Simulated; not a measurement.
# DyNb3, PBE +U: a self-consistent calculation at fixed positions

Program: an electronic-structure code (development build), plane waves with its own PAW datasets. The cell is a known structure type with other elements put in, at an estimated volume. It was generated, and needn't be a real material.

## Input

Lengths are in Å, energies in eV and positions fractional. Keys for the starting density, mixing and convergence are left out.

```yaml
crystal:
  lattice:
    - [4.15154651, 0.0, 0.0]
    - [0.0, 4.15154651, 0.0]
    - [0.0, 0.0, 4.15154651]
  atoms:
    - { symbol: Dy, position: [0.0, 0.0, 0.0], spin: 5.0 }
    - { symbol: Nb, position: [0.0, 0.5, 0.5], spin: -1.0 }
    - { symbol: Nb, position: [0.5, 0.0, 0.5], spin: 1.0 }
    - { symbol: Nb, position: [0.5, 0.5, 0.0], spin: -1.0 }
kpoints:
  mp_grid: { grid: [4, 4, 4], shift: [0.5, 0.5, 0.5] }
magnetization:
  spin_polarized: true
scf:
  occupations: { method: fermi_dirac }
hamiltonian:
  pseudopotentials: { kind: paw }
  xc: pbe
  hubbard: { projectors: atomic, sites: [{ species: Nb, l: d, u_eff: 2.92 }] }
basis:
  ecutwfc: 420
```

## Result

- Free energy: -24249.5458 eV per cell, -6062.3865 eV per atom (its zero depends on the PAW datasets)
- Energy extrapolated to zero smearing: -24249.4195 eV per cell
- Valence electrons: 59
- k-points at the start of the run: 6
- Spin: collinear
- Total spin moment of the cell: about 3.5 μB

Electrons near each atom are the smooth valence density's integral over a sphere (radii in Å: Dy 1.40, Nb 1.40). The spheres may overlap, only waves up to 11 Å⁻¹ are summed, and the values aren't ionic charges. The spin moments are the program's own, from other spheres that don't overlap.

| Atom | Electrons | Spin moment, μB |
|---|---|---|
| Dy 1 | 18.33 | 4.71 |
| Nb 2 | 11.62 | -0.31 |
| Nb 3 | 11.62 | -0.31 |
| Nb 4 | 11.62 | -0.31 |

Long-wave Fourier components of the smooth valence density, as its integral over the cell times exp(-iG·r), in electrons:

| h k l | d, Å | Re | Im |
|---|---|---|---|
| 0 0 1 | 4.152 | 6.19 | 0.00 |
| 0 1 0 | 4.152 | 6.19 | 0.00 |
| 1 0 0 | 4.152 | 6.19 | 0.00 |
| 0 1 1 | 2.936 | 5.72 | 0.00 |
| 0 1 -1 | 2.936 | 5.72 | 0.00 |
| 1 0 1 | 2.936 | 5.72 | 0.00 |
| 1 0 -1 | 2.936 | 5.72 | 0.00 |
| 1 1 0 | 2.936 | 5.72 | 0.00 |
| 1 -1 0 | 2.936 | 5.72 | 0.00 |
| 1 1 1 | 2.397 | 25.6 | 0.00 |
| 1 1 -1 | 2.397 | 25.6 | 0.00 |
| 1 -1 1 | 2.397 | 25.6 | 0.00 |
| 1 -1 -1 | 2.397 | 25.6 | 0.00 |
| 0 0 2 | 2.076 | 20.8 | 0.00 |

This state isn't known to be the ground state. An open f shell has many self-consistent states, and a run often ends in a higher one.
